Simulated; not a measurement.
# Zr4As8, r2SCAN: a self-consistent calculation at fixed positions

Program: an electronic-structure code (development build), plane waves with its own PAW datasets. The cell is strained, with displaced atoms. It was generated, and needn't be a real material.

## Input

Lengths are in Å, energies in eV and positions fractional. Keys for the starting density, mixing and convergence are left out.

```yaml
crystal:
  lattice:
    - [6.927457, 0.173235, -0.152043]
    - [0.229936, 9.312329, -0.025134]
    - [-0.082471, -0.010271, 3.752788]
  atoms:
    - { symbol: Zr, position: [0.231768, 0.854588, 0.34221] }
    - { symbol: Zr, position: [0.786411, 0.163255, 0.759146] }
    - { symbol: Zr, position: [0.736967, 0.641052, 0.216793] }
    - { symbol: Zr, position: [0.292518, 0.347059, 0.796793] }
    - { symbol: As, position: [0.067087, 0.169103, 0.233801] }
    - { symbol: As, position: [0.949828, 0.875101, 0.770316] }
    - { symbol: As, position: [0.605651, 0.356404, 0.311392] }
    - { symbol: As, position: [0.429394, 0.641873, 0.757838] }
    - { symbol: As, position: [0.13699, 0.560765, 0.245964] }
    - { symbol: As, position: [0.88953, 0.455547, 0.859577] }
    - { symbol: As, position: [0.608179, 0.957134, 0.238438] }
    - { symbol: As, position: [0.361366, 0.051568, 0.760948] }
kpoints:
  mp_grid: { grid: [3, 2, 5], shift: [0.0, 0.5, 0.0] }
magnetization:
  spin_polarized: false
scf:
  occupations: { method: cold, width: 0.038 }
  lower_state_search: "off"
hamiltonian:
  pseudopotentials: { kind: paw }
  xc: r2scan
basis:
  ecutwfc: 500
```

## Result

- Free energy: -55705.5968 eV per cell, -4642.1331 eV per atom (its zero depends on the PAW datasets)
- Energy extrapolated to zero smearing: -55705.5968 eV per cell
- Valence electrons: 168
- k-points at the start of the run: 15
- Spin: not polarised

Electrons near each atom are the smooth valence density's integral over a sphere (radii in Å: Zr 1.40, As 1.40). The spheres may overlap, only waves up to 11 Å⁻¹ are summed, and the values aren't ionic charges.

| Atom | Electrons |
|---|---|
| Zr 1 | 10.06 |
| Zr 2 | 9.99 |
| Zr 3 | 10.04 |
| Zr 4 | 9.90 |
| As 5 | 14.21 |
| As 6 | 14.16 |
| As 7 | 14.22 |
| As 8 | 14.17 |
| As 9 | 14.18 |
| As 10 | 14.34 |
| As 11 | 14.08 |
| As 12 | 14.20 |

Long-wave Fourier components of the smooth valence density, as the integral over the cell of the density times exp(-iG·r), in electrons:

| h k l | d, Å | Re | Im |
|---|---|---|---|
| 0 1 0 | 9.304 | -1.27 | -3.02 |
| 1 0 0 | 6.916 | 2.33 | -2.15 |
| 1 1 0 | 5.687 | 1.23 | -5.25 |
| 1 -1 0 | 5.423 | -7.46 | -1.40 |
| 0 2 0 | 4.652 | 17.3 | -0.94 |
| 1 2 0 | 3.952 | -12.6 | 1.36 |
| 1 -2 0 | 3.774 | 8.67 | -0.30 |
| 0 0 1 | 3.750 | 8.08 | -0.78 |
| 0 1 -1 | 3.483 | -5.71 | -6.21 |
| 0 1 1 | 3.474 | -6.14 | 2.22 |
| 2 0 0 | 3.458 | 1.30 | -0.02 |
| 1 0 -1 | 3.359 | 3.25 | 5.82 |
| 2 1 0 | 3.295 | -1.75 | 3.59 |
| 1 0 1 | 3.238 | 13.4 | 3.86 |

This state isn't known to be the ground state.
